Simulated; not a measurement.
# Sm3In3Pt3, r2SCAN: a self-consistent calculation at fixed positions

Program: an electronic-structure code (development build), plane waves with its own PAW datasets. The cell is a known structure type with other elements put in, at an estimated volume. It was generated, and needn't be a real material.

## Input

Lengths are in Å, energies in eV and positions fractional. Keys for the starting density, mixing and convergence are left out.

```yaml
crystal:
  lattice:
    - [3.83360655, 6.63999866, 0.0]
    - [-3.83360655, 6.63999866, 0.0]
    - [0.0, 0.0, 4.7364897]
  atoms:
    - { symbol: Sm, position: [0.56823, 0.43177, 0.0] }
    - { symbol: Sm, position: [0.43177, 0.0, 0.0] }
    - { symbol: Sm, position: [0.0, 0.56823, 0.0] }
    - { symbol: In, position: [0.0, 0.0, 0.0] }
    - { symbol: Pt, position: [0.2428, 0.7572, 0.5] }
    - { symbol: Pt, position: [0.7572, 0.0, 0.5] }
    - { symbol: Pt, position: [0.0, 0.2428, 0.5] }
    - { symbol: In, position: [0.3333, 0.3334, 0.5] }
    - { symbol: In, position: [0.6667, 0.6666, 0.5] }
kpoints:
  mp_grid: { grid: [3, 3, 4], shift: [0.0, 0.0, 0.5] }
magnetization:
  spin_polarized: true
scf:
  occupations: { method: fermi_dirac, width: 0.0301 }
hamiltonian:
  pseudopotentials: { kind: paw }
  xc: r2scan
basis:
  ecutwfc: 500
```

## Result

- Free energy: -79225.7315 eV per cell, -8802.8591 eV per atom (its zero depends on the PAW datasets)
- Energy extrapolated to zero smearing: -79225.7095 eV per cell
- Valence electrons: 141
- k-points at the start of the run: 18 (the crystal's symmetry wasn't imposed)
- Spin: collinear
- Total spin moment of the cell: about 18.9 μB

Electrons near each atom are the smooth valence density's integral over a sphere (radii in Å: Sm 1.40, In 1.40, Pt 1.40). The spheres may overlap, only waves up to 11 Å⁻¹ are summed, and the values aren't ionic charges. The spin moments are the program's own, from other spheres that don't overlap.

| Atom | Electrons | Spin moment, μB |
|---|---|---|
| Sm 1 | 13.65 | 5.76 |
| Sm 2 | 13.65 | 5.76 |
| Sm 3 | 13.65 | 5.76 |
| In 4 | 11.40 | 0.06 |
| Pt 5 | 16.76 | 0.00 |
| Pt 6 | 16.76 | -0.01 |
| Pt 7 | 16.76 | 0.00 |
| In 8 | 11.52 | 0.09 |
| In 9 | 11.52 | 0.09 |

Long-wave Fourier components of the smooth valence density, as its integral over the cell times exp(-iG·r), in electrons:

| h k l | d, Å | Re | Im |
|---|---|---|---|
| 0 1 0 | 6.640 | 6.39 | 0.00 |
| 1 0 0 | 6.640 | 6.41 | 0.00 |
| 1 1 0 | 6.640 | 6.41 | 0.00 |
| 0 0 1 | 4.737 | -18.2 | 0.00 |
| 0 1 1 | 3.856 | -4.84 | 0.00 |
| 0 1 -1 | 3.856 | -4.84 | 0.01 |
| 1 0 1 | 3.856 | -4.85 | 0.00 |
| 1 0 -1 | 3.856 | -4.85 | 0.00 |
| 1 1 1 | 3.856 | -4.85 | 0.00 |
| 1 1 -1 | 3.856 | -4.85 | 0.00 |
| 1 -1 0 | 3.834 | 2.98 | 8.43 |
| 1 2 0 | 3.834 | 2.98 | 8.43 |
| 2 1 0 | 3.834 | 2.98 | -8.43 |
| 0 2 0 | 3.320 | 10.1 | 0.00 |

This state isn't known to be the ground state. An open f shell has many self-consistent states, and a run often ends in a higher one.
